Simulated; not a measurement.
# ITmO4Bi2, r2SCAN: a self-consistent calculation at fixed positions

Program: an electronic-structure code (development build), plane waves with its own PAW datasets. The cell matches entry 1526553 of the Crystallography Open Database, at 1.032 times its volume per atom.

## Input

Lengths are in Å, energies in eV and positions fractional. Keys for the starting density, mixing and convergence are left out.

```yaml
crystal:
  lattice:
    - [3.924599, 0.0, 0.0]
    - [0.0, 3.924599, 0.0]
    - [0.0, 0.0, 9.655856]
  atoms:
    - { symbol: I, position: [0.0, 0.0, 0.5] }
    - { symbol: Tm, position: [0.0, 0.0, 0.0] }
    - { symbol: O, position: [0.5, 0.0, 0.862] }
    - { symbol: O, position: [0.0, 0.5, 0.862] }
    - { symbol: O, position: [0.5, 0.0, 0.138] }
    - { symbol: O, position: [0.0, 0.5, 0.138] }
    - { symbol: Bi, position: [0.5, 0.5, 0.7423] }
    - { symbol: Bi, position: [0.5, 0.5, 0.2577] }
kpoints:
  mp_grid: { grid: [5, 5, 2], shift: [0.0, 0.0, 0.0] }
magnetization:
  spin_polarized: false
scf:
  occupations: { method: fermi_dirac, width: 0.0416 }
  lower_state_search: standard
hamiltonian:
  pseudopotentials: { kind: paw }
  xc: r2scan
basis:
  ecutwfc: 500
```

## Result

- Free energy: -47551.0967 eV per cell, -5943.8871 eV per atom (its zero depends on the PAW datasets)
- Energy extrapolated to zero smearing: -47551.0476 eV per cell
- Valence electrons: 94
- k-points at the start of the run: 12
- Spin: not polarised

Electrons near each atom are the smooth valence density's integral over a sphere (radii in Å: I 1.40, Tm 1.40, O 0.95, Bi 1.40). The spheres may overlap, only waves up to 11 Å⁻¹ are summed, and the values aren't ionic charges.

| Atom | Electrons |
|---|---|
| I 1 | 15.14 |
| Tm 2 | 20.81 |
| O 3 | 5.68 |
| O 4 | 5.68 |
| O 5 | 5.68 |
| O 6 | 5.68 |
| Bi 7 | 12.67 |
| Bi 8 | 12.67 |

Long-wave Fourier components of the smooth valence density, as its integral over the cell times exp(-iG·r), in electrons:

| h k l | d, Å | Re | Im |
|---|---|---|---|
| 0 0 1 | 9.656 | 19.7 | 0.00 |
| 0 0 2 | 4.828 | 7.13 | 0.00 |
| 0 1 0 | 3.925 | 10.6 | 0.00 |
| 1 0 0 | 3.925 | 10.6 | 0.00 |
| 0 1 1 | 3.636 | 6.59 | 0.00 |
| 0 1 -1 | 3.636 | 6.59 | 0.00 |
| 1 0 1 | 3.636 | 6.59 | 0.00 |
| 1 0 -1 | 3.636 | 6.59 | 0.00 |
| 0 0 3 | 3.219 | -8.19 | 0.00 |
| 0 1 2 | 3.045 | 41.9 | 0.00 |
| 0 1 -2 | 3.045 | 41.9 | 0.00 |
| 1 0 2 | 3.045 | 41.9 | 0.00 |
| 1 0 -2 | 3.045 | 41.9 | 0.00 |
| 1 1 0 | 2.775 | 21.5 | 0.00 |

This state isn't known to be the ground state.
